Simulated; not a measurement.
# O6K4Si2Li2, r2SCAN: a self-consistent calculation at fixed positions

Program: an electronic-structure code (development build), plane waves with its own PAW datasets. The cell is a known structure type with other elements put in, at an estimated volume. It was generated, and needn't be a real material.

## Input

Lengths are in Å, energies in eV and positions fractional. Keys for the starting density, mixing and convergence are left out.

```yaml
crystal:
  lattice:
    - [4.437944, 3.080372, 0.0]
    - [4.437944, -3.080372, 0.0]
    - [1.621458, 0.0, -7.271855]
  atoms:
    - { symbol: O, position: [0.9067, 0.5765, 0.9137] }
    - { symbol: O, position: [0.4235, 0.0933, 0.0863] }
    - { symbol: K, position: [0.0, 0.0, 0.0] }
    - { symbol: Si, position: [0.4888, 0.2146, 0.2167] }
    - { symbol: Si, position: [0.7854, 0.5112, 0.7833] }
    - { symbol: Li, position: [0.5423, 0.7355, 0.0305] }
    - { symbol: Li, position: [0.2645, 0.4577, 0.9695] }
    - { symbol: K, position: [0.4933, 0.1593, 0.6755] }
    - { symbol: K, position: [0.8407, 0.5067, 0.3245] }
    - { symbol: O, position: [0.5051, 0.6299, 0.7868] }
    - { symbol: O, position: [0.3701, 0.4949, 0.2132] }
    - { symbol: O, position: [0.6768, 0.0606, 0.3337] }
    - { symbol: O, position: [0.9394, 0.3232, 0.6663] }
    - { symbol: K, position: [0.1646, 0.8354, 0.5] }
kpoints:
  mp_grid: { grid: [4, 4, 3], shift: [0.5, 0.5, 0.5] }
magnetization:
  spin_polarized: false
scf:
  occupations: { method: fermi_dirac }
  lower_state_search: "off"
hamiltonian:
  pseudopotentials: { kind: paw }
  xc: r2scan
basis:
  ecutwfc: 500
```

## Result

- Free energy: -11274.4938 eV per cell, -805.3210 eV per atom (its zero depends on the PAW datasets)
- Energy extrapolated to zero smearing: -11274.4645 eV per cell
- Valence electrons: 86
- k-points at the start of the run: 16
- Spin: not polarised

Electrons near each atom are the smooth valence density's integral over a sphere (radii in Å: O 0.95, K 1.40, Si 1.40, Li 1.40). The spheres may overlap, only waves up to 11 Å⁻¹ are summed, and the values aren't ionic charges.

| Atom | Electrons |
|---|---|
| O 1 | 6.03 |
| O 2 | 6.03 |
| K 3 | 7.95 |
| Si 4 | 9.91 |
| Si 5 | 9.91 |
| Li 6 | 3.69 |
| Li 7 | 3.69 |
| K 8 | 7.90 |
| K 9 | 7.90 |
| O 10 | 6.01 |
| O 11 | 6.01 |
| O 12 | 6.01 |
| O 13 | 6.01 |
| K 14 | 7.87 |

Long-wave Fourier components of the smooth valence density, as its integral over the cell times exp(-iG·r), in electrons:

| h k l | d, Å | Re | Im |
|---|---|---|---|
| 0 0 1 | 7.272 | 6.13 | 0.00 |
| 0 1 0 | 5.021 | -3.96 | -3.83 |
| 1 0 0 | 5.021 | -3.96 | 3.83 |
| 0 1 1 | 4.399 | -2.67 | -1.65 |
| 1 0 1 | 4.399 | -2.67 | 1.65 |
| 1 1 0 | 4.332 | -0.83 | 0.00 |
| 1 1 1 | 4.138 | 6.44 | 0.00 |
| 0 1 -1 | 3.908 | -1.09 | 5.08 |
| 1 0 -1 | 3.908 | -1.09 | -5.08 |
| 0 0 2 | 3.636 | -3.56 | 0.00 |
| 1 1 -1 | 3.409 | -14.1 | 0.00 |
| 1 1 2 | 3.142 | 6.56 | 0.00 |
| 0 1 2 | 3.139 | 2.81 | 0.46 |
| 1 0 2 | 3.139 | 2.81 | -0.46 |

This state isn't known to be the ground state.
